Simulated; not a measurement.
# Pr3Ge4Li4, a composed functional: a self-consistent calculation at fixed positions

Program: an electronic-structure code (development build), plane waves with its own PAW datasets. The cell matches entry 4328553 of the Crystallography Open Database, at 1.004 times its volume per atom.

## Input

Lengths are in Å, energies in eV and positions fractional. Keys for the starting density, mixing and convergence are left out.

```yaml
crystal:
  lattice:
    - [0.0, 6.852682, 0.0]
    - [4.447635, 0.0, 0.0]
    - [2.223817, 3.426341, -7.377847]
  atoms:
    - { symbol: Pr, position: [0.0, 0.0, 0.0] }
    - { symbol: Pr, position: [0.36847, 0.86847, 0.26306] }
    - { symbol: Pr, position: [0.63153, 0.13153, 0.73694] }
    - { symbol: Ge, position: [0.68411, 0.5, 0.0] }
    - { symbol: Ge, position: [0.31589, 0.5, 0.0] }
    - { symbol: Ge, position: [0.21337, 0.21337, 0.57326] }
    - { symbol: Ge, position: [0.78663, 0.78663, 0.42674] }
    - { symbol: Li, position: [0.6387, 0.3293, 0.3414] }
    - { symbol: Li, position: [0.0199, 0.3293, 0.3414] }
    - { symbol: Li, position: [0.3613, 0.6707, 0.6586] }
    - { symbol: Li, position: [0.9801, 0.6707, 0.6586] }
kpoints:
  mp_grid: { grid: [3, 4, 3], shift: [0.0, 0.5, 0.0] }
magnetization:
  spin_polarized: false
scf:
  occupations: { method: fermi_dirac }
hamiltonian:
  pseudopotentials: { kind: paw }
  xc: { exchange: r2scan, correlation: pbe }
basis:
  ecutwfc: 500
```

## Result

- Free energy: -38877.2254 eV per cell, -3534.2932 eV per atom (its zero depends on the PAW datasets)
- Energy extrapolated to zero smearing: -38876.7368 eV per cell
- Valence electrons: 107
- k-points at the start of the run: 18 (the crystal's symmetry wasn't imposed)
- Spin: not polarised

Electrons near each atom are the smooth valence density's integral over a sphere (radii in Å: Pr 1.40, Ge 1.40, Li 1.40). The spheres may overlap, only waves up to 11 Å⁻¹ are summed, and the values aren't ionic charges.

| Atom | Electrons |
|---|---|
| Pr 1 | 10.36 |
| Pr 2 | 10.36 |
| Pr 3 | 10.36 |
| Ge 4 | 13.10 |
| Ge 5 | 13.10 |
| Ge 6 | 13.01 |
| Ge 7 | 13.01 |
| Li 8 | 2.90 |
| Li 9 | 2.90 |
| Li 10 | 2.90 |
| Li 11 | 2.90 |

Long-wave Fourier components of the smooth valence density, as its integral over the cell times exp(-iG·r), in electrons:

| h k l | d, Å | Re | Im |
|---|---|---|---|
| 0 0 1 | 7.378 | 5.98 | 0.00 |
| 1 0 0 | 6.215 | -6.26 | 0.00 |
| 1 0 1 | 6.215 | -6.26 | 0.00 |
| 0 1 0 | 4.258 | -2.80 | 0.00 |
| 0 1 1 | 4.258 | -2.80 | 0.00 |
| 1 0 2 | 3.996 | -6.74 | 0.00 |
| 1 0 -1 | 3.996 | -6.73 | 0.00 |
| 1 1 1 | 3.731 | 20.4 | 0.00 |
| 1 -1 0 | 3.731 | 20.4 | 0.00 |
| 0 0 2 | 3.689 | 24.5 | 0.00 |
| 2 0 1 | 3.426 | 20.5 | 0.00 |
| 1 1 0 | 3.329 | -1.28 | 0.00 |
| 1 -1 1 | 3.329 | -1.29 | 0.00 |
| 1 1 2 | 3.329 | -1.29 | 0.00 |

This state isn't known to be the ground state.
